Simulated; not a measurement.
# Si2Ag2Sr, HSE06: a self-consistent calculation at fixed positions

Program: an electronic-structure code (development build), plane waves with its own PAW datasets. The cell matches entry 7209362 of the Crystallography Open Database, at 1.012 times its volume per atom.

## Input

Lengths are in Å, energies in eV and positions fractional. Keys for the starting density, mixing and convergence are left out.

```yaml
crystal:
  lattice:
    - [0.0, 4.396744, 0.0]
    - [4.396744, 0.0, 0.0]
    - [2.198372, 2.198372, -5.260031]
  atoms:
    - { symbol: Si, position: [0.389, 0.389, 0.222] }
    - { symbol: Si, position: [0.611, 0.611, 0.778] }
    - { symbol: Ag, position: [0.75, 0.25, 0.5] }
    - { symbol: Ag, position: [0.25, 0.75, 0.5] }
    - { symbol: Sr, position: [0.0, 0.0, 0.0] }
kpoints:
  mp_grid: { grid: [3, 3, 2], shift: [0, 0, 0] }
magnetization:
  spin_polarized: false
scf:
  occupations: { method: fermi_dirac, width: 0.0243 }
hamiltonian:
  pseudopotentials: { kind: paw }
  xc: hse06
basis:
  ecutwfc: 420
```

## Result

The hybrid ran on the mesh above. Its free energy and density were then corrected to a 5×5×4 mesh, by adding the change that a PBE run showed between the two meshes.

- Free energy: -20008.3234 eV per cell, -4001.6647 eV per atom (its zero depends on the PAW datasets)
- Valence electrons: 56
- k-points at the start of the run: 8
- Spin: not polarised

Electrons near each atom are the smooth valence density's integral over a sphere (radii in Å: Si 1.40, Ag 1.40, Sr 1.40). The spheres may overlap, only waves up to 11 Å⁻¹ are summed, and the values aren't ionic charges.

| Atom | Electrons |
|---|---|
| Si 1 | 3.36 |
| Si 2 | 3.36 |
| Ag 3 | 18.19 |
| Ag 4 | 18.19 |
| Sr 5 | 8.05 |

Long-wave Fourier components of the smooth valence density, as its integral over the cell times exp(-iG·r), in electrons:

| h k l | d, Å | Re | Im |
|---|---|---|---|
| 0 0 1 | 5.260 | -24.5 | 0.00 |
| 0 1 0 | 4.057 | 3.11 | 0.00 |
| 0 1 1 | 4.057 | 3.10 | 0.00 |
| 1 0 0 | 4.057 | 3.11 | 0.00 |
| 1 0 1 | 4.057 | 3.10 | 0.00 |
| 1 1 1 | 3.109 | -18.8 | 0.00 |
| 1 -1 0 | 3.109 | -18.8 | 0.00 |
| 0 1 2 | 2.741 | 4.82 | 0.00 |
| 0 1 -1 | 2.741 | 4.81 | 0.00 |
| 1 0 2 | 2.741 | 4.82 | 0.00 |
| 1 0 -1 | 2.741 | 4.81 | 0.00 |
| 1 1 0 | 2.676 | 27.3 | 0.00 |
| 1 1 2 | 2.676 | 27.3 | 0.00 |
| 1 -1 1 | 2.676 | 27.3 | 0.00 |

This state isn't known to be the ground state.
